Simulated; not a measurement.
# Sr2Ni2O4, PBE +U: a self-consistent calculation at fixed positions

Program: an electronic-structure code (development build), plane waves with its own PAW datasets. The cell is strained, with displaced atoms. It was generated, and needn't be a real material.

## Input

Lengths are in Å, energies in eV and positions fractional. Keys for the starting density, mixing and convergence are left out.

```yaml
crystal:
  lattice:
    - [3.618173, 0.006664, -0.071299]
    - [1.793862, -8.402784, -0.059624]
    - [0.077949, -0.011473, -3.947798]
  atoms:
    - { symbol: Sr, position: [0.338254, 0.331621, 0.75824], spin: 0.0 }
    - { symbol: Sr, position: [0.676307, 0.659359, 0.237018], spin: 0.0 }
    - { symbol: Ni, position: [0.06985, 0.879954, 0.786448], spin: 2.0 }
    - { symbol: Ni, position: [0.931059, 0.109095, 0.238393], spin: 2.0 }
    - { symbol: O, position: [0.951631, 0.111576, 0.748909], spin: 0.0 }
    - { symbol: O, position: [0.079421, 0.888843, 0.248116], spin: 0.0 }
    - { symbol: O, position: [0.172733, 0.631022, 0.743882], spin: 0.0 }
    - { symbol: O, position: [0.828089, 0.374841, 0.27137], spin: 0.0 }
kpoints:
  mp_grid: { grid: [5, 2, 5], shift: [0.0, 0.0, 0.5] }
magnetization:
  spin_polarized: true
scf:
  occupations: { method: fermi_dirac, width: 0.0154 }
hamiltonian:
  pseudopotentials: { kind: paw }
  xc: pbe
  hubbard:
    projectors: all-electron-ortho-atomic
    sites: [{ species: Ni, l: d, u_eff: 1.54 }]
basis:
  ecutwfc: 420
```

## Result

- Free energy: -21039.7908 eV per cell, -2629.9738 eV per atom (its zero depends on the PAW datasets)
- Energy extrapolated to zero smearing: -21039.7908 eV per cell
- Valence electrons: 80
- k-points at the start of the run: 26
- Spin: collinear
- Total spin moment of the cell: about 0.0 μB

Electrons near each atom are the smooth valence density's integral over a sphere (radii in Å: Sr 1.40, Ni 1.38, O 0.95). The spheres may overlap, only waves up to 11 Å⁻¹ are summed, and the values aren't ionic charges. The spin moments are the program's own, from other spheres that don't overlap.

| Atom | Electrons | Spin moment, μB |
|---|---|---|
| Sr 1 | 8.10 | 0.00 |
| Sr 2 | 8.12 | 0.00 |
| Ni 3 | 17.90 | -0.01 |
| Ni 4 | 17.87 | 0.00 |
| O 5 | 5.65 | 0.00 |
| O 6 | 5.69 | 0.01 |
| O 7 | 5.58 | 0.00 |
| O 8 | 5.57 | -0.01 |

Long-wave Fourier components of the smooth valence density, as its integral over the cell times exp(-iG·r), in electrons:

| h k l | d, Å | Re | Im |
|---|---|---|---|
| 0 1 0 | 8.406 | 17.6 | 0.76 |
| 0 2 0 | 4.203 | -0.66 | -0.06 |
| 0 0 1 | 3.945 | 4.47 | -0.30 |
| 0 1 1 | 3.580 | -6.61 | 1.60 |
| 0 1 -1 | 3.564 | 13.6 | 2.65 |
| 1 0 0 | 3.538 | 34.3 | -0.69 |
| 1 1 0 | 3.532 | 34.5 | -0.04 |
| 1 -1 0 | 3.044 | 15.6 | -1.63 |
| 1 2 0 | 3.033 | 20.5 | 0.89 |
| 0 2 1 | 2.885 | -16.1 | -1.03 |
| 0 2 -1 | 2.868 | 16.3 | 4.23 |
| 0 3 0 | 2.802 | -3.77 | -1.14 |
| 1 1 1 | 2.685 | -16.3 | 0.53 |
| 1 0 1 | 2.684 | 24.7 | -1.43 |

This state isn't known to be the ground state.
